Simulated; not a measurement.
# RbHgN3O6, a composed functional: a self-consistent calculation at fixed positions

Program: an electronic-structure code (development build), plane waves with its own PAW datasets. The cell is a slab in vacuum. It was generated, and needn't be a real material.

## Input

Lengths are in Å, energies in eV and positions fractional. Keys for the starting density, mixing and convergence are left out.

```yaml
crystal:
  lattice:
    - [5.464201, 0.0, 0.0]
    - [0.160817, 5.546624, 0.0]
    - [0.0, 0.0, 21.10895934]
  atoms:
    - { symbol: Rb, position: [0.008897, 0.989728, 0.53508779] }
    - { symbol: Hg, position: [0.492271, 0.498348, 0.40375607] }
    - { symbol: "N", position: [0.491468, 0.463353, 0.53532979] }
    - { symbol: "N", position: [0.998532, 0.515824, 0.40267262] }
    - { symbol: "N", position: [0.511505, 0.000993, 0.41492708] }
    - { symbol: O, position: [0.247369, 0.483935, 0.53619557] }
    - { symbol: O, position: [0.741162, 0.483256, 0.54212113] }
    - { symbol: O, position: [0.988773, 0.248011, 0.40697232] }
    - { symbol: O, position: [0.004051, 0.759948, 0.41168301] }
    - { symbol: O, position: [0.494299, 0.98334, 0.59732738] }
    - { symbol: O, position: [0.473099, 0.979009, 0.46990732] }
kpoints:
  mp_grid: { grid: [4, 3, 1], shift: [0.5, 0.0, 0.0] }
magnetization:
  spin_polarized: false
scf:
  occupations: { method: fermi_dirac }
  lower_state_search: "off"
hamiltonian:
  pseudopotentials: { kind: paw }
  xc: { exchange: rpw86, correlation: lyp }
efield:
  axis: 3
  dipole_correction: true
  amplitude: 0.196
basis:
  ecutwfc: 420
```

## Result

- Free energy: -21772.6943 eV per cell, -1979.3358 eV per atom (its zero depends on the PAW datasets)
- Energy extrapolated to zero smearing: -21772.3960 eV per cell
- Valence electrons: 80
- k-points at the start of the run: 6
- Spin: not polarised

Electrons near each atom are the smooth valence density's integral over a sphere (radii in Å: Rb 1.40, Hg 1.40, N 1.02, O 0.95). The spheres may overlap, only waves up to 11 Å⁻¹ are summed, and the values aren't ionic charges.

| Atom | Electrons |
|---|---|
| Rb 1 | 7.43 |
| Hg 2 | 18.45 |
| N 3 | 5.19 |
| N 4 | 4.97 |
| N 5 | 5.31 |
| O 6 | 5.62 |
| O 7 | 5.54 |
| O 8 | 5.42 |
| O 9 | 5.58 |
| O 10 | 5.21 |
| O 11 | 5.94 |

Long-wave Fourier components of the smooth valence density, as the integral over the cell of the density times exp(-iG·r), in electrons:

| h k l | d, Å | Re | Im |
|---|---|---|---|
| 0 0 1 | 21.109 | -70.3 | -14.8 |
| 0 0 2 | 10.555 | 44.9 | 22.7 |
| 0 0 3 | 7.036 | -13.5 | -20.2 |
| 0 1 0 | 5.547 | -13.8 | -0.22 |
| 1 0 0 | 5.462 | -14.7 | -1.91 |
| 0 1 1 | 5.364 | 11.5 | 10.1 |
| 0 1 -1 | 5.364 | 11.3 | -9.58 |
| 1 0 1 | 5.288 | 12.2 | 3.54 |
| 1 0 -1 | 5.288 | 12.7 | 0.12 |
| 0 0 4 | 5.277 | -12.9 | 8.36 |
| 0 1 2 | 4.910 | -5.83 | -14.8 |
| 0 1 -2 | 4.910 | -4.92 | 14.2 |
| 1 0 2 | 4.851 | -6.19 | -4.69 |
| 1 0 -2 | 4.851 | -7.11 | 1.45 |

This state isn't known to be the ground state.
